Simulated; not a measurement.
# Pb2AgBr2O2, r2SCAN: a self-consistent calculation at fixed positions

Program: an electronic-structure code (development build), plane waves with its own PAW datasets. The cell is a crystal's, with a point defect. It was generated, and needn't be a real material.

## Input

Lengths are in Å, energies in eV and positions fractional. Keys for the starting density, mixing and convergence are left out.

```yaml
crystal:
  lattice:
    - [3.971888, -0.004188, -0.04091]
    - [-0.004188, 4.050296, 0.001543]
    - [-0.113759, 0.00429, 11.000293]
  atoms:
    - { symbol: Pb, position: [0.242878, 0.252658, 0.887081] }
    - { symbol: Pb, position: [0.743571, 0.764693, 0.116756] }
    - { symbol: Ag, position: [0.225903, 0.271983, 0.333642] }
    - { symbol: Br, position: [0.284463, 0.244557, 0.590648] }
    - { symbol: Br, position: [0.779632, 0.764608, 0.403478] }
    - { symbol: O, position: [0.738364, 0.260778, 0.995525] }
    - { symbol: O, position: [0.265871, 0.751943, 0.000846] }
kpoints:
  mp_grid: { grid: [5, 5, 2], shift: [0.0, 0.0, 0.0] }
magnetization:
  spin_polarized: false
scf:
  occupations: { method: fermi_dirac }
  lower_state_search: "off"
hamiltonian:
  pseudopotentials: { kind: paw }
  xc: r2scan
basis:
  ecutwfc: 500
```

## Result

- Free energy: -38167.7756 eV per cell, -5452.5394 eV per atom (its zero depends on the PAW datasets)
- Energy extrapolated to zero smearing: -38167.6974 eV per cell
- Valence electrons: 73
- k-points at the start of the run: 26
- Spin: not polarised

Electrons near each atom are the smooth valence density's integral over a sphere (radii in Å: Pb 1.40, Ag 1.40, Br 1.40, O 0.95). The spheres may overlap, only waves up to 11 Å⁻¹ are summed, and the values aren't ionic charges.

| Atom | Electrons |
|---|---|
| Pb 1 | 11.88 |
| Pb 2 | 11.90 |
| Ag 3 | 17.83 |
| Br 4 | 5.96 |
| Br 5 | 6.02 |
| O 6 | 5.61 |
| O 7 | 5.61 |

Long-wave Fourier components of the smooth valence density, as its integral over the cell times exp(-iG·r), in electrons:

| h k l | d, Å | Re | Im |
|---|---|---|---|
| 0 0 1 | 10.998 | 11.4 | -16.1 |
| 0 0 2 | 5.499 | 10.0 | 14.5 |
| 0 1 0 | 4.050 | -1.09 | -14.8 |
| 1 0 0 | 3.971 | 1.31 | -14.6 |
| 0 1 1 | 3.802 | 5.17 | 8.07 |
| 0 1 -1 | 3.800 | -3.55 | 6.23 |
| 1 0 -1 | 3.760 | -5.69 | 9.40 |
| 1 0 1 | 3.711 | 2.00 | 4.78 |
| 0 0 3 | 3.666 | 16.0 | 0.86 |
| 0 1 2 | 3.262 | 22.7 | 3.62 |
| 0 1 -2 | 3.260 | -21.0 | 8.24 |
| 1 0 -2 | 3.252 | -23.1 | 2.29 |
| 1 0 2 | 3.188 | 19.1 | 9.38 |
| 1 -1 0 | 2.839 | 22.0 | 3.76 |

This state isn't known to be the ground state.
